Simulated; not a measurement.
# S2Ni3, PBE: a self-consistent calculation at fixed positions

Program: an electronic-structure code (development build), plane waves with its own PAW datasets. The cell is a crystal's, with a point defect. It was generated, and needn't be a real material.

## Input

Lengths are in Å, energies in eV and positions fractional. Keys for the starting density, mixing and convergence are left out.

```yaml
crystal:
  lattice:
    - [4.021239, -0.022396, 0.039356]
    - [0.015578, 3.962832, -0.069439]
    - [0.077116, -0.032954, 4.232191]
  atoms:
    - { symbol: S, position: [0.507221, 0.226324, 0.74805] }
    - { symbol: Ni, position: [0.73837, 0.504676, 0.24485] }
    - { symbol: Ni, position: [0.237925, 0.749729, 0.515341] }
    - { symbol: S, position: [0.251727, 0.265302, 0.251139] }
    - { symbol: Ni, position: [0.752916, 0.754041, 0.73989] }
kpoints:
  mp_grid: { grid: [5, 5, 4], shift: [0.0, 0.0, 0.5] }
magnetization:
  spin_polarized: false
scf:
  occupations: { method: fermi_dirac }
  lower_state_search: "off"
hamiltonian:
  pseudopotentials: { kind: paw }
  xc: pbe
basis:
  ecutwfc: 420
```

## Result

- Free energy: -19321.4175 eV per cell, -3864.2835 eV per atom (its zero depends on the PAW datasets)
- Energy extrapolated to zero smearing: -19321.3441 eV per cell
- Valence electrons: 66
- k-points at the start of the run: 50
- Spin: not polarised

Electrons near each atom are the smooth valence density's integral over a sphere (radii in Å: S 1.32, Ni 1.38). The spheres may overlap, only waves up to 11 Å⁻¹ are summed, and the values aren't ionic charges.

| Atom | Electrons |
|---|---|
| S 1 | 5.64 |
| Ni 2 | 18.01 |
| Ni 3 | 18.13 |
| S 4 | 5.64 |
| Ni 5 | 18.18 |

Long-wave Fourier components of the smooth valence density, as its integral over the cell times exp(-iG·r), in electrons:

| h k l | d, Å | Re | Im |
|---|---|---|---|
| 0 0 1 | 4.230 | -15.9 | 1.45 |
| 1 0 0 | 4.020 | -3.38 | 11.7 |
| 0 1 0 | 3.962 | -14.6 | 23.6 |
| 1 0 1 | 2.956 | -2.35 | 11.8 |
| 0 1 -1 | 2.929 | 13.9 | -28.6 |
| 1 0 -1 | 2.874 | 0.17 | 13.8 |
| 0 1 1 | 2.856 | -14.5 | 0.12 |
| 1 -1 0 | 2.823 | 3.22 | -16.0 |
| 1 1 0 | 2.820 | -1.94 | -9.09 |
| 1 -1 1 | 2.390 | 0.82 | 8.25 |
| 1 1 1 | 2.348 | -24.6 | -11.3 |
| 1 1 -1 | 2.345 | 2.74 | 8.54 |
| 1 -1 -1 | 2.309 | 21.0 | -7.18 |
| 0 0 2 | 2.115 | -13.2 | -4.20 |

This state isn't known to be the ground state.
